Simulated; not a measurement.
# O, PBE: a self-consistent calculation at fixed positions

Program: an electronic-structure code (development build), plane waves with its own PAW datasets. The system is an isolated atom, molecule or cluster in a periodic box.

## Input

Lengths are in Å, energies in eV and positions fractional. Keys for the starting density, mixing and convergence are left out.

```yaml
crystal:
  lattice:
    - [9.404602, 0.0, 0.0]
    - [0.0, 10.710954, 0.0]
    - [0.0, 0.0, 9.85669]
  atoms:
    - { symbol: O, position: [0.15122, 0.607461, 0.445433] }
kpoints:
  mp_grid: { grid: [1, 1, 1], shift: [0.0, 0.0, 0.0] }
magnetization:
  spin_polarized: false
scf:
  occupations: { method: cold, width: 0.1763 }
  lower_state_search: "off"
hamiltonian:
  pseudopotentials: { kind: paw }
  xc: pbe
basis:
  ecutwfc: 420
```

## Result

- Free energy: -560.0868 eV per cell, -560.0868 eV per atom (its zero depends on the PAW datasets)
- Energy extrapolated to zero smearing: -560.0437 eV per cell
- Valence electrons: 6
- k-points at the start of the run: 1
- Spin: not polarised

Electrons near each atom are the smooth valence density's integral over a sphere (radii in Å: O 0.95). The spheres may overlap, only waves up to 11 Å⁻¹ are summed, and the values aren't ionic charges.

| Atom | Electrons |
|---|---|
| O 1 | 5.00 |

Long-wave Fourier components of the smooth valence density, as its integral over the cell times exp(-iG·r), in electrons:

| h k l | d, Å | Re | Im |
|---|---|---|---|
| 0 1 0 | 10.711 | -4.54 | 3.64 |
| 0 0 1 | 9.857 | -5.45 | -1.94 |
| 1 0 0 | 9.405 | 3.35 | -4.69 |
| 0 1 1 | 7.253 | 5.30 | -1.83 |
| 0 1 -1 | 7.253 | 2.95 | -4.78 |
| 1 1 0 | 7.067 | 0.30 | 5.58 |
| 1 -1 0 | 7.067 | -5.38 | 1.52 |
| 1 0 1 | 6.804 | -4.57 | 3.17 |
| 1 0 -1 | 6.804 | -1.52 | 5.35 |
| 1 1 1 | 5.743 | 1.53 | -5.17 |
| 1 1 -1 | 5.743 | -2.09 | -4.97 |
| 1 -1 1 | 5.743 | 5.39 | 0.37 |
| 1 -1 -1 | 5.743 | 4.40 | -3.13 |
| 0 2 0 | 5.356 | 1.16 | -5.19 |

This state isn't known to be the ground state.
